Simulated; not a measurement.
# In2Ba2Ag2, r2SCAN: a self-consistent calculation at fixed positions

Program: an electronic-structure code (development build), plane waves with its own PAW datasets. The cell is a known structure type with other elements put in, at an estimated volume. It was generated, and needn't be a real material.

## Input

Lengths are in Å, energies in eV and positions fractional. Keys for the starting density, mixing and convergence are left out.

```yaml
crystal:
  lattice:
    - [2.430887, 4.210416, 0.0]
    - [-2.430887, 4.210416, 0.0]
    - [0.0, 0.0, 8.977545]
  atoms:
    - { symbol: In, position: [0.3333, 0.3334, 0.75] }
    - { symbol: In, position: [0.6666, 0.6667, 0.25] }
    - { symbol: Ba, position: [0.3333, 0.3334, 0.25] }
    - { symbol: Ba, position: [0.6666, 0.6667, 0.75] }
    - { symbol: Ag, position: [0.0, 0.0, 0.0] }
    - { symbol: Ag, position: [0.0, 0.0, 0.5] }
kpoints:
  mp_grid: { grid: [4, 4, 2], shift: [0.0, 0.0, 0.5] }
magnetization:
  spin_polarized: false
scf:
  occupations: { method: fermi_dirac }
  lower_state_search: "off"
hamiltonian:
  pseudopotentials: { kind: paw }
  xc: r2scan
basis:
  ecutwfc: 500
```

## Result

- Free energy: -38356.9069 eV per cell, -6392.8178 eV per atom (its zero depends on the PAW datasets)
- Energy extrapolated to zero smearing: -38356.8290 eV per cell
- Valence electrons: 84
- k-points at the start of the run: 7
- Spin: not polarised

Electrons near each atom are the smooth valence density's integral over a sphere (radii in Å: In 1.40, Ba 1.40, Ag 1.40). The spheres may overlap, only waves up to 11 Å⁻¹ are summed, and the values aren't ionic charges.

| Atom | Electrons |
|---|---|
| In 1 | 11.61 |
| In 2 | 11.61 |
| Ba 3 | 7.55 |
| Ba 4 | 7.55 |
| Ag 5 | 17.94 |
| Ag 6 | 17.94 |

Long-wave Fourier components of the smooth valence density, as its integral over the cell times exp(-iG·r), in electrons:

| h k l | d, Å | Re | Im |
|---|---|---|---|
| 0 0 2 | 4.489 | -0.18 | 0.00 |
| 0 1 0 | 4.210 | 15.6 | 0.00 |
| 1 0 0 | 4.210 | 15.6 | 0.00 |
| 1 1 0 | 4.210 | 15.6 | 0.00 |
| 0 1 1 | 3.812 | 7.28 | 0.00 |
| 0 1 -1 | 3.812 | -7.28 | 0.00 |
| 1 0 1 | 3.812 | 7.28 | 0.00 |
| 1 0 -1 | 3.812 | -7.28 | 0.00 |
| 1 1 1 | 3.812 | -7.28 | 0.00 |
| 1 1 -1 | 3.812 | 7.28 | 0.00 |
| 0 1 2 | 3.071 | 36.9 | 0.00 |
| 0 1 -2 | 3.071 | 36.9 | 0.00 |
| 1 0 2 | 3.071 | 36.9 | 0.00 |
| 1 0 -2 | 3.071 | 36.9 | 0.00 |

This state isn't known to be the ground state.
